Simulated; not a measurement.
# C3O2H4N2, PBE: a self-consistent calculation at fixed positions

Program: an electronic-structure code (development build), plane waves with its own PAW datasets. The system is an isolated atom, molecule or cluster in a periodic box.

## Input

Lengths are in Å, energies in eV and positions fractional. Keys for the starting density, mixing and convergence are left out.

```yaml
crystal:
  lattice:
    - [11.779641, 0.0, 0.0]
    - [0.0, 11.779641, 0.0]
    - [0.0, 0.0, 11.779641]
  atoms:
    - { symbol: C, position: [0.5, 0.5, 0.5] }
    - { symbol: O, position: [0.566476983, 0.566476983, 0.566476983] }
    - { symbol: H, position: [0.568108373, 0.568108373, 0.648790121] }
    - { symbol: H, position: [0.621896205, 0.621896205, 0.541214456] }
    - { symbol: O, position: [0.566476983, 0.433523017, 0.433523017] }
    - { symbol: H, position: [0.621896205, 0.378103795, 0.458785544] }
    - { symbol: H, position: [0.568108373, 0.431891627, 0.351209879] }
    - { symbol: C, position: [0.425157762, 0.574842238, 0.425157762] }
    - { symbol: "N", position: [0.3683032, 0.6316968, 0.3683032] }
    - { symbol: C, position: [0.425157762, 0.425157762, 0.574842238] }
    - { symbol: "N", position: [0.3683032, 0.3683032, 0.6316968] }
kpoints:
  mp_grid: { grid: [1, 1, 1], shift: [0.0, 0.0, 0.0] }
magnetization:
  spin_polarized: false
scf:
  occupations: { method: fermi_dirac }
  lower_state_search: "off"
hamiltonian:
  pseudopotentials: { kind: paw }
  xc: pbe
basis:
  ecutwfc: 420
```

## Result

- Free energy: -2707.0457 eV per cell, -246.0951 eV per atom (its zero depends on the PAW datasets)
- Energy extrapolated to zero smearing: -2706.9387 eV per cell
- Valence electrons: 38
- k-points at the start of the run: 1
- Spin: not polarised

Electrons near each atom are the smooth valence density's integral over a sphere (radii in Å: C 1.06, O 0.95, H 0.66, N 1.02). The spheres may overlap, only waves up to 11 Å⁻¹ are summed, and the values aren't ionic charges.

| Atom | Electrons |
|---|---|
| C 1 | 5.25 |
| O 2 | 6.24 |
| H 3 | 1.01 |
| H 4 | 1.01 |
| O 5 | 6.24 |
| H 6 | 1.01 |
| H 7 | 1.01 |
| C 8 | 4.86 |
| N 9 | 5.22 |
| C 10 | 4.86 |
| N 11 | 5.22 |

Long-wave Fourier components of the smooth valence density, as its integral over the cell times exp(-iG·r), in electrons:

| h k l | d, Å | Re | Im |
|---|---|---|---|
| 0 0 1 | 11.780 | -30.7 | 0.00 |
| 0 1 0 | 11.780 | -30.9 | 0.00 |
| 1 0 0 | 11.780 | -30.9 | -4.20 |
| 0 1 1 | 8.329 | 29.6 | 0.00 |
| 0 1 -1 | 8.329 | 21.2 | 0.00 |
| 1 0 1 | 8.329 | 25.4 | 2.06 |
| 1 0 -1 | 8.329 | 25.4 | 2.06 |
| 1 1 0 | 8.329 | 25.6 | 2.11 |
| 1 -1 0 | 8.329 | 25.6 | 2.11 |
| 1 1 1 | 6.801 | -23.9 | -6.50 |
| 1 1 -1 | 6.801 | -18.9 | 4.90 |
| 1 -1 1 | 6.801 | -18.9 | 4.90 |
| 1 -1 -1 | 6.801 | -23.9 | -6.50 |
| 0 0 2 | 5.890 | 14.6 | 0.00 |

This state isn't known to be the ground state.
